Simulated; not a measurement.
# TiC, a composed functional: a self-consistent calculation at fixed positions

Program: an electronic-structure code (development build), plane waves with its own PAW datasets. The cell is a known structure type with other elements put in, then strained and with its atoms displaced. It was generated, and needn't be a real material.

## Input

Lengths are in Å, energies in eV and positions fractional. Keys for the starting density, mixing and convergence are left out.

```yaml
crystal:
  lattice:
    - [1.446303, 2.460543, -0.034429]
    - [-1.478153, 2.478932, 0.010123]
    - [-0.04348, -0.013696, 2.770168]
  atoms:
    - { symbol: Ti, position: [0.939804, 0.07413, 0.934355], spin: 1.0 }
    - { symbol: C, position: [0.626892, 0.698873, 0.488957] }
kpoints:
  mp_grid: { grid: [4, 4, 4], shift: [0, 0, 0] }
magnetization:
  spin_polarized: true
scf:
  occupations: { method: fermi_dirac, width: 0.0413 }
hamiltonian:
  pseudopotentials: { kind: paw }
  xc:
    exchange: hjs_pbesol
    correlation: pbesol
    exx: { coeff: 0.202, omega: 0.193 }
basis:
  ecutwfc: 420
```

## Result

The hybrid ran on the mesh above. Its free energy and density were then corrected to a 7×7×6 mesh, by adding the change that a PBEsol run showed between the two meshes.

- Free energy: -2727.4865 eV per cell, -1363.7433 eV per atom (its zero depends on the PAW datasets)
- Valence electrons: 16
- k-points at the start of the run: 36
- Spin: collinear, with every site's spin moment under 0.01 μB

Electrons near each atom are the smooth valence density's integral over a sphere (radii in Å: Ti 1.40, C 1.06). The spheres may overlap, only waves up to 11 Å⁻¹ are summed, and the values aren't ionic charges.

| Atom | Electrons |
|---|---|
| Ti 1 | 11.70 |
| C 2 | 3.96 |

Long-wave Fourier components of the smooth valence density, as its integral over the cell times exp(-iG·r), in electrons:

| h k l | d, Å | Re | Im |
|---|---|---|---|
| 0 0 1 | 2.769 | 3.87 | 2.59 |
| 0 1 0 | 2.530 | 5.00 | -0.93 |
| 1 0 0 | 2.501 | 4.44 | 3.75 |
| 1 1 0 | 2.470 | 5.28 | -2.27 |
| 0 1 1 | 1.888 | 4.80 | -1.14 |
| 1 0 -1 | 1.886 | 5.12 | -0.88 |
| 1 1 -1 | 1.852 | 4.25 | -1.27 |
| 0 1 -1 | 1.848 | 3.09 | -4.10 |
| 1 1 1 | 1.834 | 4.44 | 2.14 |
| 1 0 1 | 1.828 | 3.60 | 2.42 |
| 1 -1 0 | 1.462 | 2.20 | 2.25 |
| 1 2 0 | 1.442 | 2.65 | -1.48 |
| 2 1 0 | 1.427 | 2.90 | 0.86 |
| 0 0 2 | 1.385 | 1.89 | 1.78 |

This state isn't known to be the ground state.
